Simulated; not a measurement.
# Ho2S4Rb2, revPBE: a self-consistent calculation at fixed positions

Program: an electronic-structure code (development build), plane waves with its own PAW datasets. The cell matches entry 4030786 of the Crystallography Open Database, at 1.048 times its volume per atom.

## Input

Lengths are in Å, energies in eV and positions fractional. Keys for the starting density, mixing and convergence are left out.

```yaml
crystal:
  lattice:
    - [0.0, 7.102774, 0.0]
    - [-2.050397, 1.183796, 7.734999]
    - [2.050397, 1.183796, 7.734999]
  atoms:
    - { symbol: Ho, position: [0.25, 0.25, 0.25], spin: 4.0 }
    - { symbol: Ho, position: [0.75, 0.75, 0.75], spin: -4.0 }
    - { symbol: S, position: [0.38455, 0.84635, 0.84635] }
    - { symbol: S, position: [0.88455, 0.34635, 0.34635] }
    - { symbol: S, position: [0.11545, 0.65365, 0.65365] }
    - { symbol: S, position: [0.61545, 0.15365, 0.15365] }
    - { symbol: Rb, position: [0.0, 0.0, 0.0] }
    - { symbol: Rb, position: [0.5, 0.5, 0.5] }
kpoints:
  mp_grid: { grid: [3, 5, 5], shift: [0.5, 0.0, 0.0] }
magnetization:
  spin_polarized: true
scf:
  occupations: { method: fermi_dirac }
hamiltonian:
  pseudopotentials: { kind: paw }
  xc: revpbe
basis:
  ecutwfc: 420
```

## Result

- Free energy: -32831.6938 eV per cell, -4103.9617 eV per atom (its zero depends on the PAW datasets)
- Energy extrapolated to zero smearing: -32831.6774 eV per cell
- Valence electrons: 84
- k-points at the start of the run: 24
- Spin: collinear
- Total spin moment of the cell: about 0.0 μB

Electrons near each atom are the smooth valence density's integral over a sphere (radii in Å: Ho 1.40, S 1.32, Rb 1.40). The spheres may overlap, only waves up to 11 Å⁻¹ are summed, and the values aren't ionic charges. The spin moments are the program's own, from other spheres that don't overlap.

| Atom | Electrons | Spin moment, μB |
|---|---|---|
| Ho 1 | 18.73 | 3.79 |
| Ho 2 | 18.73 | -3.79 |
| S 3 | 5.36 | 0.02 |
| S 4 | 5.36 | -0.02 |
| S 5 | 5.36 | 0.02 |
| S 6 | 5.36 | -0.02 |
| Rb 7 | 7.48 | 0.00 |
| Rb 8 | 7.48 | 0.00 |

Long-wave Fourier components of the smooth valence density, as its integral over the cell times exp(-iG·r), in electrons:

| h k l | d, Å | Re | Im |
|---|---|---|---|
| 0 1 1 | 7.735 | -30.6 | 0.00 |
| 0 2 2 | 3.868 | 30.3 | 0.00 |
| 1 0 1 | 3.510 | -17.8 | 0.00 |
| 1 1 0 | 3.510 | -17.8 | 0.00 |
| 2 0 0 | 3.510 | -17.8 | 0.00 |
| 1 0 -1 | 3.396 | 26.0 | 0.00 |
| 1 -1 0 | 3.396 | 26.0 | 0.00 |
| 2 1 1 | 3.396 | 26.0 | 0.00 |
| 1 1 2 | 3.029 | 45.3 | 0.00 |
| 1 2 1 | 3.029 | 45.3 | 0.00 |
| 2 -1 -1 | 3.029 | 45.3 | 0.00 |
| 1 -2 -1 | 2.820 | -12.7 | 0.00 |
| 1 -1 -2 | 2.820 | -12.7 | 0.00 |
| 2 2 2 | 2.820 | -12.7 | 0.00 |

This state isn't known to be the ground state. An open f shell has many self-consistent states, and a run often ends in a higher one.
